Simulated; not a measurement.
# CrCaF6, PBE +U: a self-consistent calculation at fixed positions

Program: an electronic-structure code (development build), plane waves with its own PAW datasets. The cell is strained, with displaced atoms. It was generated, and needn't be a real material.

## Input

Lengths are in Å, energies in eV and positions fractional. Keys for the starting density, mixing and convergence are left out.

```yaml
crystal:
  lattice:
    - [2.613207, 4.534899, -0.01145]
    - [-2.612576, 4.534534, 0.002841]
    - [-0.012846, -3.027539, 4.622325]
  atoms:
    - { symbol: Cr, position: [0.023866, 0.998752, 0.025356] }
    - { symbol: Ca, position: [0.522058, 0.465576, 0.480999] }
    - { symbol: F, position: [0.215354, 0.62196, 0.774129] }
    - { symbol: F, position: [0.919885, 0.256209, 0.822831] }
    - { symbol: F, position: [0.624021, 0.912615, 0.779994] }
    - { symbol: F, position: [0.794947, 0.382723, 0.227334] }
    - { symbol: F, position: [0.045784, 0.762214, 0.166187] }
    - { symbol: F, position: [0.373298, 0.052932, 0.223988] }
kpoints:
  mp_grid: { grid: [4, 4, 4], shift: [0.0, 0.5, 0.5] }
magnetization:
  spin_polarized: true
scf:
  occupations: { method: fermi_dirac }
hamiltonian:
  pseudopotentials: { kind: paw }
  xc: pbe
  hubbard:
    projectors: all-electron-ortho-atomic
    sites: [{ species: Cr, l: d, u: 4.62, j: 0.72 }]
    double_counting: amf
basis:
  ecutwfc: 420
```

## Result

- Free energy: -10052.7398 eV per cell, -1256.5925 eV per atom (its zero depends on the PAW datasets)
- Energy extrapolated to zero smearing: -10052.7397 eV per cell
- Valence electrons: 66
- k-points at the start of the run: 32
- Spin: collinear
- Total spin moment of the cell: about 0.0 μB

Electrons near each atom are the smooth valence density's integral over a sphere (radii in Å: Cr 1.40, Ca 1.40, F 0.96). The spheres may overlap, only waves up to 11 Å⁻¹ are summed, and the values aren't ionic charges. The spin moments are the program's own, from other spheres that don't overlap.

| Atom | Electrons | Spin moment, μB |
|---|---|---|
| Cr 1 | 15.43 | -0.01 |
| Ca 2 | 8.49 | 0.00 |
| F 3 | 6.71 | 0.01 |
| F 4 | 6.72 | 0.01 |
| F 5 | 6.69 | 0.00 |
| F 6 | 6.74 | 0.01 |
| F 7 | 6.77 | -0.01 |
| F 8 | 6.77 | -0.01 |

Eigenvalues of the Hubbard occupation matrices (spin up; spin down):

- Cr 1 3d: 0.14 0.24 0.31 0.34 0.97; 0.14 0.25 0.31 0.34 0.97

Long-wave Fourier components of the smooth valence density, as its integral over the cell times exp(-iG·r), in electrons:

| h k l | d, Å | Re | Im |
|---|---|---|---|
| 0 0 1 | 4.619 | 13.9 | -2.26 |
| 1 1 -1 | 4.312 | 10.0 | 0.18 |
| 0 1 0 | 4.309 | 6.24 | -0.08 |
| 1 0 0 | 4.297 | 9.45 | 0.50 |
| 1 0 -1 | 3.800 | 21.6 | -0.41 |
| 1 1 0 | 3.791 | 16.1 | -2.34 |
| 0 1 -1 | 3.784 | 20.1 | 4.03 |
| 0 1 1 | 2.756 | 11.8 | 0.14 |
| 1 1 -2 | 2.756 | 11.5 | 2.45 |
| 1 0 1 | 2.744 | 16.2 | -2.97 |
| 2 1 -1 | 2.617 | 1.27 | -3.42 |
| 1 2 -1 | 2.617 | -1.93 | 1.08 |
| 1 -1 0 | 2.613 | -2.63 | -3.16 |
| 1 0 -2 | 2.370 | 5.12 | 3.29 |

This state isn't known to be the ground state.
